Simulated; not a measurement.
# Nd2Pd2K2O6, a composed functional: a self-consistent calculation at fixed positions

Program: an electronic-structure code (development build), plane waves with its own PAW datasets. The cell is strained, with displaced atoms. It was generated, and needn't be a real material.

## Input

Lengths are in Å, energies in eV and positions fractional. Keys for the starting density, mixing and convergence are left out.

```yaml
crystal:
  lattice:
    - [0.089393, 3.943484, -0.006347]
    - [6.764033, -1.822104, 0.082051]
    - [1.87841, 0.054611, -7.022238]
  atoms:
    - { symbol: Nd, position: [0.578616, 0.293518, 0.941519] }
    - { symbol: Nd, position: [0.321168, 0.690448, 0.087859] }
    - { symbol: Pd, position: [0.021475, 0.022987, 0.214378] }
    - { symbol: Pd, position: [0.932513, 0.991988, 0.778756] }
    - { symbol: K, position: [0.371924, 0.691168, 0.596767] }
    - { symbol: K, position: [0.589707, 0.295308, 0.436155] }
    - { symbol: O, position: [0.847668, 0.679784, 0.835757] }
    - { symbol: O, position: [0.089665, 0.297902, 0.171046] }
    - { symbol: O, position: [0.507916, 0.994408, 0.772763] }
    - { symbol: O, position: [0.452017, 0.017537, 0.187679] }
    - { symbol: O, position: [0.193878, 0.280901, 0.715362] }
    - { symbol: O, position: [0.887344, 0.67956, 0.295134] }
kpoints:
  mp_grid: { grid: [5, 3, 3], shift: [0.0, 0.5, 0.5] }
magnetization:
  spin_polarized: false
scf:
  occupations: { method: cold, width: 0.0159 }
hamiltonian:
  pseudopotentials: { kind: paw }
  xc: { exchange: r2scan, correlation: pbe }
basis:
  ecutwfc: 500
```

## Result

- Free energy: -35155.1244 eV per cell, -2929.5937 eV per atom (its zero depends on the PAW datasets)
- Energy extrapolated to zero smearing: -35155.1238 eV per cell
- Valence electrons: 118
- k-points at the start of the run: 23
- Spin: not polarised

Electrons near each atom are the smooth valence density's integral over a sphere (radii in Å: Nd 1.40, Pd 1.40, K 1.40, O 0.95). The spheres may overlap, only waves up to 11 Å⁻¹ are summed, and the values aren't ionic charges.

| Atom | Electrons |
|---|---|
| Nd 1 | 11.57 |
| Nd 2 | 11.47 |
| Pd 3 | 18.25 |
| Pd 4 | 18.18 |
| K 5 | 7.91 |
| K 6 | 7.92 |
| O 7 | 5.64 |
| O 8 | 5.76 |
| O 9 | 5.90 |
| O 10 | 5.91 |
| O 11 | 5.70 |
| O 12 | 5.63 |

Long-wave Fourier components of the smooth valence density, as its integral over the cell times exp(-iG·r), in electrons:

| h k l | d, Å | Re | Im |
|---|---|---|---|
| 0 0 1 | 7.043 | 19.8 | 0.03 |
| 0 1 0 | 6.593 | 23.7 | -3.23 |
| 0 1 1 | 5.545 | 5.87 | 0.65 |
| 0 1 -1 | 4.312 | 6.40 | -2.41 |
| 1 0 0 | 3.820 | 8.41 | -2.25 |
| 1 -1 0 | 3.733 | 14.1 | -0.80 |
| 0 0 2 | 3.522 | -30.2 | -5.30 |
| 0 1 2 | 3.484 | -24.9 | -4.41 |
| 1 0 1 | 3.470 | -4.93 | -6.63 |
| 1 -1 -1 | 3.392 | 5.98 | -4.09 |
| 0 2 1 | 3.317 | -3.54 | -0.82 |
| 0 2 0 | 3.297 | -1.22 | -7.84 |
| 1 0 -1 | 3.257 | 10.5 | 4.64 |
| 1 -1 1 | 3.212 | -4.59 | 3.26 |

This state isn't known to be the ground state.
